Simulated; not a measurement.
# Ga4AsBO4, r2SCAN: a self-consistent calculation at fixed positions

Program: an electronic-structure code (development build), plane waves with its own PAW datasets. The cell is a stack of two films. It was generated, and needn't be a real material.

## Input

Lengths are in Å, energies in eV and positions fractional. Keys for the starting density, mixing and convergence are left out.

```yaml
crystal:
  lattice:
    - [4.363143, -0.111293, 0.080542]
    - [-0.11224, 4.3819, 0.008872]
    - [0.13963, 0.015252, 7.751495]
  atoms:
    - { symbol: Ga, position: [0.527999, 0.53629, 0.082808] }
    - { symbol: Ga, position: [0.248816, 0.033449, 0.176859] }
    - { symbol: Ga, position: [0.514166, 0.684542, 0.427264] }
    - { symbol: Ga, position: [0.794226, 0.188135, 0.326453] }
    - { symbol: As, position: [0.35448, 0.065435, 0.685491] }
    - { symbol: B, position: [0.361226, 0.578509, 0.900156] }
    - { symbol: O, position: [0.5178, 0.333592, 0.807325] }
    - { symbol: O, position: [0.621485, 0.907963, 0.559678] }
    - { symbol: O, position: [0.193676, 0.816565, 0.797708] }
    - { symbol: O, position: [0.098148, 0.231412, 0.568685] }
kpoints:
  mp_grid: { grid: [4, 4, 3], shift: [0.5, 0.0, 0.5] }
magnetization:
  spin_polarized: false
scf:
  occupations: { method: fermi_dirac }
  lower_state_search: "off"
hamiltonian:
  pseudopotentials: { kind: paw }
  xc: r2scan
basis:
  ecutwfc: 500
```

## Result

- Free energy: -22445.2546 eV per cell, -2244.5255 eV per atom (its zero depends on the PAW datasets)
- Energy extrapolated to zero smearing: -22445.2198 eV per cell
- Valence electrons: 94
- k-points at the start of the run: 24
- Spin: not polarised

Electrons near each atom are the smooth valence density's integral over a sphere (radii in Å: Ga 1.40, As 1.40, B 1.15, O 0.95). The spheres may overlap, only waves up to 11 Å⁻¹ are summed, and the values aren't ionic charges.

| Atom | Electrons |
|---|---|
| Ga 1 | 12.68 |
| Ga 2 | 12.03 |
| Ga 3 | 13.67 |
| Ga 4 | 12.07 |
| As 5 | 17.89 |
| B 6 | 4.01 |
| O 7 | 5.97 |
| O 8 | 6.18 |
| O 9 | 6.11 |
| O 10 | 5.79 |

Long-wave Fourier components of the smooth valence density, as its integral over the cell times exp(-iG·r), in electrons:

| h k l | d, Å | Re | Im |
|---|---|---|---|
| 0 0 1 | 7.747 | -10.7 | -3.53 |
| 0 1 0 | 4.378 | 13.3 | -5.97 |
| 1 0 0 | 4.357 | -29.3 | -12.1 |
| 0 0 2 | 3.874 | -8.83 | -8.32 |
| 1 0 1 | 3.858 | 12.8 | -10.1 |
| 0 1 1 | 3.820 | -12.9 | 5.74 |
| 0 1 -1 | 3.803 | -11.7 | -2.86 |
| 1 0 -1 | 3.739 | -14.2 | -5.09 |
| 1 -1 0 | 3.170 | 7.03 | -2.72 |
| 1 1 0 | 3.012 | 11.6 | -24.2 |
| 1 -1 1 | 2.958 | 19.6 | -21.9 |
| 1 0 2 | 2.949 | -21.7 | 13.6 |
| 1 -1 -1 | 2.911 | -5.46 | -13.1 |
| 0 1 2 | 2.909 | -21.5 | 2.94 |

This state isn't known to be the ground state.
